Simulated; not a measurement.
# O3VCa, a composed functional: a self-consistent calculation at fixed positions

Program: an electronic-structure code (development build), plane waves with its own PAW datasets. The cell is a known structure type with other elements put in, at an estimated volume. It was generated, and needn't be a real material.

## Input

Lengths are in Å, energies in eV and positions fractional. Keys for the starting density, mixing and convergence are left out.

```yaml
crystal:
  lattice:
    - [4.002329, 0.0, 0.0]
    - [0.0, 4.002329, 0.0]
    - [0.0, 0.0, 4.002329]
  atoms:
    - { symbol: O, position: [0.5, 0.5, 0.0] }
    - { symbol: O, position: [0.0, 0.5, 0.5] }
    - { symbol: O, position: [0.5, 0.0, 0.5] }
    - { symbol: V, position: [0.5, 0.5, 0.5], spin: 2.0 }
    - { symbol: Ca, position: [0.0, 0.0, 0.0] }
kpoints:
  mp_grid: { grid: [3, 3, 3], shift: [0, 0, 0] }
magnetization:
  spin_polarized: true
scf:
  occupations: { method: gaussian, width: 0.0229 }
hamiltonian:
  pseudopotentials: { kind: paw }
  xc:
    exchange: pbe
    correlation: pbe
    exx: { coeff: 0.158, omega: 0.179 }
basis:
  ecutwfc: 420
```

## Result

- Free energy: -6435.9558 eV per cell, -1287.1912 eV per atom (its zero depends on the PAW datasets)
- Energy extrapolated to zero smearing: -6435.9551 eV per cell
- Valence electrons: 41
- Spin: collinear
- Total spin moment of the cell: about 1.0 μB

Electrons near each atom are the smooth valence density's integral over a sphere (radii in Å: O 0.95, V 1.40, Ca 1.40). The spheres may overlap, only waves up to 11 Å⁻¹ are summed, and the values aren't ionic charges. The spin moments are the program's own, from other spheres that don't overlap.

| Atom | Electrons | Spin moment, μB |
|---|---|---|
| O 1 | 5.67 | -0.03 |
| O 2 | 5.67 | -0.03 |
| O 3 | 5.67 | -0.03 |
| V 4 | 12.68 | 0.87 |
| Ca 5 | 8.23 | 0.00 |

Long-wave Fourier components of the smooth valence density, as the integral over the cell of the density times exp(-iG·r), in electrons:

| h k l | d, Å | Re | Im |
|---|---|---|---|
| 0 0 1 | 4.002 | -8.02 | 0.00 |
| 0 1 0 | 4.002 | -8.02 | 0.00 |
| 1 0 0 | 4.002 | -8.02 | 0.00 |
| 0 1 1 | 2.830 | 8.74 | 0.00 |
| 0 1 -1 | 2.830 | 8.65 | 0.00 |
| 1 0 1 | 2.830 | 8.74 | 0.00 |
| 1 0 -1 | 2.830 | 8.65 | 0.00 |
| 1 1 0 | 2.830 | 8.65 | 0.00 |
| 1 -1 0 | 2.830 | 8.74 | 0.00 |
| 1 1 1 | 2.311 | 8.61 | 0.00 |
| 1 1 -1 | 2.311 | 8.68 | 0.00 |
| 1 -1 1 | 2.311 | 8.61 | 0.00 |
| 1 -1 -1 | 2.311 | 8.61 | 0.00 |
| 0 0 2 | 2.001 | 18.2 | 0.00 |

This state isn't known to be the ground state. A hybrid can settle in a wrong state on a partly filled d or f shell, so these values are doubtful.
